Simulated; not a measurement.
# SbNi5MnAs2Hf2, r2SCAN: a self-consistent calculation at fixed positions

Program: an electronic-structure code (development build), plane waves with its own PAW datasets. The cell is a stack of two films. It was generated, and needn't be a real material.

## Input

Lengths are in Å, energies in eV and positions fractional. Keys for the starting density, mixing and convergence are left out.

```yaml
crystal:
  lattice:
    - [4.251814, -0.011556, -0.002245]
    - [2.135915, -3.654518, 0.006642]
    - [-0.005886, -0.023502, 11.046305]
  atoms:
    - { symbol: Sb, position: [0.184289, 0.728257, 0.08254] }
    - { symbol: Ni, position: [0.869876, 0.444075, 0.222777], spin: 2.0 }
    - { symbol: Mn, position: [0.498433, 0.081496, 0.136816], spin: -4.5 }
    - { symbol: As, position: [0.237993, 0.183025, 0.363819] }
    - { symbol: As, position: [0.640189, 0.519335, 0.691029] }
    - { symbol: Ni, position: [0.332352, 0.125177, 0.615958], spin: 2.0 }
    - { symbol: Ni, position: [0.581924, 0.535129, 0.940743], spin: -2.0 }
    - { symbol: Ni, position: [0.582705, 0.527207, 0.454237], spin: 2.0 }
    - { symbol: Ni, position: [0.871508, 0.816102, 0.776253], spin: -2.0 }
    - { symbol: Hf, position: [0.939041, 0.798967, 0.545409] }
    - { symbol: Hf, position: [0.245563, 0.213184, 0.855468] }
kpoints:
  mp_grid: { grid: [5, 5, 2], shift: [0.0, 0.0, 0.5] }
magnetization:
  spin_polarized: true
scf:
  occupations: { method: fermi_dirac, width: 0.0976 }
hamiltonian:
  pseudopotentials: { kind: paw }
  xc: r2scan
basis:
  ecutwfc: 500
```

## Result

- Free energy: -80824.2691 eV per cell, -7347.6608 eV per atom (its zero depends on the PAW datasets)
- Energy extrapolated to zero smearing: -80824.1767 eV per cell
- Valence electrons: 202
- k-points at the start of the run: 25
- Spin: collinear

Electrons near each atom are the smooth valence density's integral over a sphere (radii in Å: Sb 1.40, Ni 1.38, Mn 1.40, As 1.40, Hf 1.40). The spheres may overlap, only waves up to 11 Å⁻¹ are summed, and the values aren't ionic charges. The spin moments are the program's own, from other spheres that don't overlap.

| Atom | Electrons | Spin moment, μB |
|---|---|---|
| Sb 1 | 13.62 | 0.03 |
| Ni 2 | 17.89 | -0.27 |
| Mn 3 | 14.59 | -3.42 |
| As 4 | 14.35 | 0.00 |
| As 5 | 14.52 | 0.00 |
| Ni 6 | 18.12 | -0.01 |
| Ni 7 | 18.11 | 0.05 |
| Ni 8 | 17.80 | -0.01 |
| Ni 9 | 18.24 | -0.01 |
| Hf 10 | 24.24 | -0.01 |
| Hf 11 | 24.17 | 0.01 |

Long-wave Fourier components of the smooth valence density, as its integral over the cell times exp(-iG·r), in electrons:

| h k l | d, Å | Re | Im |
|---|---|---|---|
| 0 0 1 | 11.046 | -9.19 | 24.4 |
| 0 0 2 | 5.523 | 3.18 | -6.39 |
| 1 1 0 | 3.682 | -29.0 | -12.7 |
| 0 0 3 | 3.682 | -29.6 | 9.18 |
| 1 0 0 | 3.665 | -7.87 | -1.01 |
| 0 1 0 | 3.649 | -14.1 | -0.95 |
| 1 1 1 | 3.495 | -10.0 | -11.1 |
| 1 1 -1 | 3.492 | 16.3 | 3.66 |
| 1 0 -1 | 3.482 | -9.56 | -8.65 |
| 1 0 1 | 3.475 | -9.34 | -10.6 |
| 0 1 1 | 3.469 | -15.5 | 1.73 |
| 0 1 -1 | 3.460 | 5.25 | -17.8 |
| 1 1 2 | 3.066 | 51.6 | 10.0 |
| 1 1 -2 | 3.062 | 9.65 | 9.58 |

This state isn't known to be the ground state.
